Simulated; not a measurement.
# CsCdN3O6, PBE: a self-consistent calculation at fixed positions

Program: an electronic-structure code (development build), plane waves with its own PAW datasets. The cell is disordered. It was generated, and needn't be a real material.

## Input

Lengths are in Å, energies in eV and positions fractional. Keys for the starting density, mixing and convergence are left out.

```yaml
crystal:
  lattice:
    - [6.638033, -0.325227, -0.41536]
    - [-1.350458, 5.445705, 1.144303]
    - [-1.379526, 0.512912, 5.27016]
  atoms:
    - { symbol: Cs, position: [0.231652, 0.135298, 0.762164] }
    - { symbol: Cd, position: [0.79459, 0.500506, 0.597869] }
    - { symbol: "N", position: [0.718949, 0.976321, 0.816225] }
    - { symbol: "N", position: [0.519352, 0.751954, 0.235859] }
    - { symbol: "N", position: [0.168463, 0.488612, 0.141334] }
    - { symbol: O, position: [0.904345, 0.637984, 0.021576] }
    - { symbol: O, position: [0.592519, 0.609869, 0.970936] }
    - { symbol: O, position: [0.767379, 0.176343, 0.344249] }
    - { symbol: O, position: [0.452899, 0.380577, 0.259771] }
    - { symbol: O, position: [0.053178, 0.812992, 0.326189] }
    - { symbol: O, position: [0.962211, 0.147092, 0.154325] }
kpoints:
  mp_grid: { grid: [3, 4, 4], shift: [0.0, 0.5, 0.0] }
magnetization:
  spin_polarized: false
scf:
  occupations: { method: gaussian, width: 0.0658 }
  lower_state_search: "off"
hamiltonian:
  pseudopotentials: { kind: paw }
  xc: pbe
basis:
  ecutwfc: 420
```

## Result

- Free energy: -18447.2579 eV per cell, -1677.0234 eV per atom (its zero depends on the PAW datasets)
- Energy extrapolated to zero smearing: -18447.2433 eV per cell
- Valence electrons: 80
- k-points at the start of the run: 24
- Spin: not polarised

Electrons near each atom are the smooth valence density's integral over a sphere (radii in Å: Cs 1.40, Cd 1.40, N 1.02, O 0.95). The spheres may overlap, only waves up to 11 Å⁻¹ are summed, and the values aren't ionic charges.

| Atom | Electrons |
|---|---|
| Cs 1 | 6.70 |
| Cd 2 | 18.37 |
| N 3 | 4.09 |
| N 4 | 4.10 |
| N 5 | 4.13 |
| O 6 | 5.21 |
| O 7 | 5.18 |
| O 8 | 5.19 |
| O 9 | 5.26 |
| O 10 | 5.21 |
| O 11 | 5.16 |

Long-wave Fourier components of the smooth valence density, as its integral over the cell times exp(-iG·r), in electrons:

| h k l | d, Å | Re | Im |
|---|---|---|---|
| 1 0 0 | 6.178 | 8.45 | 21.1 |
| 0 1 0 | 5.264 | -16.8 | -0.13 |
| 0 0 1 | 4.993 | -0.95 | -6.81 |
| 1 -1 0 | 4.497 | 5.59 | -11.5 |
| 1 0 -1 | 4.439 | 5.03 | -9.01 |
| 1 -1 -1 | 4.337 | -3.07 | 15.2 |
| 0 1 1 | 4.250 | 5.49 | 3.38 |
| 1 1 0 | 3.648 | -0.10 | -11.4 |
| 1 0 1 | 3.495 | -9.71 | -8.96 |
| 0 1 -1 | 3.211 | 4.88 | 7.37 |
| 2 -1 -1 | 3.111 | -12.1 | 3.45 |
| 2 0 0 | 3.089 | -6.41 | 4.57 |
| 1 1 1 | 3.015 | 9.02 | -7.26 |
| 2 0 -1 | 2.965 | 14.6 | 13.3 |

This state isn't known to be the ground state.
